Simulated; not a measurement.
# F8Cl2Ir2, r2SCAN: a self-consistent calculation at fixed positions

Program: an electronic-structure code (development build), plane waves with its own PAW datasets. The cell is a known structure type with other elements put in, then strained and with its atoms displaced. It was generated, and needn't be a real material.

## Input

Lengths are in Å, energies in eV and positions fractional. Keys for the starting density, mixing and convergence are left out.

```yaml
crystal:
  lattice:
    - [0.053092, 5.818469, 0.087422]
    - [5.639439, 0.053092, -0.150842]
    - [2.986543, 2.854481, -5.295062]
  atoms:
    - { symbol: F, position: [0.80287, 0.310284, 0.740512] }
    - { symbol: F, position: [0.302499, 0.473615, 0.727661] }
    - { symbol: F, position: [0.460111, 0.955906, 0.715359] }
    - { symbol: F, position: [0.960565, 0.813763, 0.719137] }
    - { symbol: F, position: [0.686591, 0.541354, 0.278936] }
    - { symbol: F, position: [0.203391, 0.676522, 0.253977] }
    - { symbol: F, position: [0.047534, 0.173688, 0.279914] }
    - { symbol: F, position: [0.550168, 0.03255, 0.262676] }
    - { symbol: Cl, position: [0.262423, 0.256102, 0.498678] }
    - { symbol: Cl, position: [0.762887, 0.757046, 0.482296] }
    - { symbol: Ir, position: [0.499452, 0.996617, 0.998105] }
    - { symbol: Ir, position: [0.001457, 0.510274, 0.003468] }
kpoints:
  mp_grid: { grid: [4, 4, 4], shift: [0.0, 0.0, 0.0] }
magnetization:
  spin_polarized: false
scf:
  occupations: { method: tetrahedron }
  lower_state_search: "off"
hamiltonian:
  pseudopotentials: { kind: paw }
  xc: r2scan
basis:
  ecutwfc: 500
```

## Result

- Free energy: -32524.5857 eV per cell, -2710.3821 eV per atom (its zero depends on the PAW datasets)
- Valence electrons: 104
- k-points at the start of the run: 36
- Spin: not polarised

Electrons near each atom are the smooth valence density's integral over a sphere (radii in Å: F 0.96, Cl 1.28, Ir 1.40). The spheres may overlap, only waves up to 11 Å⁻¹ are summed, and the values aren't ionic charges.

| Atom | Electrons |
|---|---|
| F 1 | 6.63 |
| F 2 | 6.62 |
| F 3 | 6.59 |
| F 4 | 6.63 |
| F 5 | 6.60 |
| F 6 | 6.63 |
| F 7 | 6.61 |
| F 8 | 6.62 |
| Cl 9 | 5.85 |
| Cl 10 | 5.84 |
| Ir 11 | 15.66 |
| Ir 12 | 15.60 |

Long-wave Fourier components of the smooth valence density, as its integral over the cell times exp(-iG·r), in electrons:

| h k l | d, Å | Re | Im |
|---|---|---|---|
| 0 0 1 | 5.256 | 9.69 | -0.84 |
| 1 0 0 | 5.157 | -0.58 | -0.34 |
| 0 1 1 | 5.080 | -0.14 | 0.94 |
| 1 0 1 | 5.023 | 0.38 | -0.09 |
| 0 1 0 | 4.857 | 0.21 | 2.14 |
| 1 1 1 | 4.087 | -24.2 | 1.23 |
| 1 -1 0 | 4.007 | -24.5 | 0.80 |
| 1 -1 -1 | 3.282 | -29.4 | 1.64 |
| 1 1 2 | 3.253 | -25.3 | 1.22 |
| 1 1 0 | 3.200 | -25.7 | 1.52 |
| 1 -1 1 | 3.098 | -26.7 | -1.53 |
| 0 1 2 | 3.050 | 2.43 | -0.72 |
| 1 0 -1 | 3.043 | -0.14 | -0.51 |
| 1 0 2 | 2.961 | -2.20 | 0.27 |

This state isn't known to be the ground state.
